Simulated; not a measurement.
# Cd, PBE: a self-consistent calculation at fixed positions

Program: an electronic-structure code (development build), plane waves with its own PAW datasets. The system is an isolated atom, molecule or cluster in a periodic box.

## Input

Lengths are in Å, energies in eV and positions fractional. Keys for the starting density, mixing and convergence are left out.

```yaml
crystal:
  lattice:
    - [8.35189, 0.0, 0.0]
    - [0.0, 8.360444, 0.0]
    - [0.0, 0.0, 9.473472]
  atoms:
    - { symbol: Cd, position: [0.13648, 0.488457, 0.370918] }
kpoints:
  mp_grid: { grid: [1, 1, 1], shift: [0.0, 0.0, 0.0] }
magnetization:
  spin_polarized: false
scf:
  occupations: { method: gaussian, width: 0.2636 }
  lower_state_search: "off"
hamiltonian:
  pseudopotentials: { kind: paw }
  xc: pbe
basis:
  ecutwfc: 420
```

## Result

- Free energy: -8253.7247 eV per cell, -8253.7247 eV per atom (its zero depends on the PAW datasets)
- Energy extrapolated to zero smearing: -8253.7247 eV per cell
- Valence electrons: 20
- k-points at the start of the run: 1
- Spin: not polarised

Electrons near each atom are the smooth valence density's integral over a sphere (radii in Å: Cd 1.40). The spheres may overlap, only waves up to 11 Å⁻¹ are summed, and the values aren't ionic charges.

| Atom | Electrons |
|---|---|
| Cd 1 | 18.60 |

Long-wave Fourier components of the smooth valence density, as its integral over the cell times exp(-iG·r), in electrons:

| h k l | d, Å | Re | Im |
|---|---|---|---|
| 0 0 1 | 9.473 | -13.1 | -13.8 |
| 0 1 0 | 8.360 | -18.8 | -1.36 |
| 1 0 0 | 8.352 | 12.3 | -14.2 |
| 0 1 1 | 6.269 | 11.4 | 13.9 |
| 0 1 -1 | 6.269 | 13.3 | -12.1 |
| 1 0 1 | 6.265 | -18.0 | 0.84 |
| 1 0 -1 | 6.265 | 1.76 | 17.9 |
| 1 1 0 | 5.909 | -12.6 | 12.6 |
| 1 -1 0 | 5.909 | -10.6 | 14.3 |
| 1 1 1 | 5.013 | 17.1 | 0.44 |
| 1 1 -1 | 5.013 | -0.43 | -17.1 |
| 1 -1 1 | 5.013 | 16.9 | -2.03 |
| 1 -1 -1 | 5.013 | -2.89 | -16.8 |
| 0 0 2 | 4.737 | -0.86 | 16.7 |

This state isn't known to be the ground state.
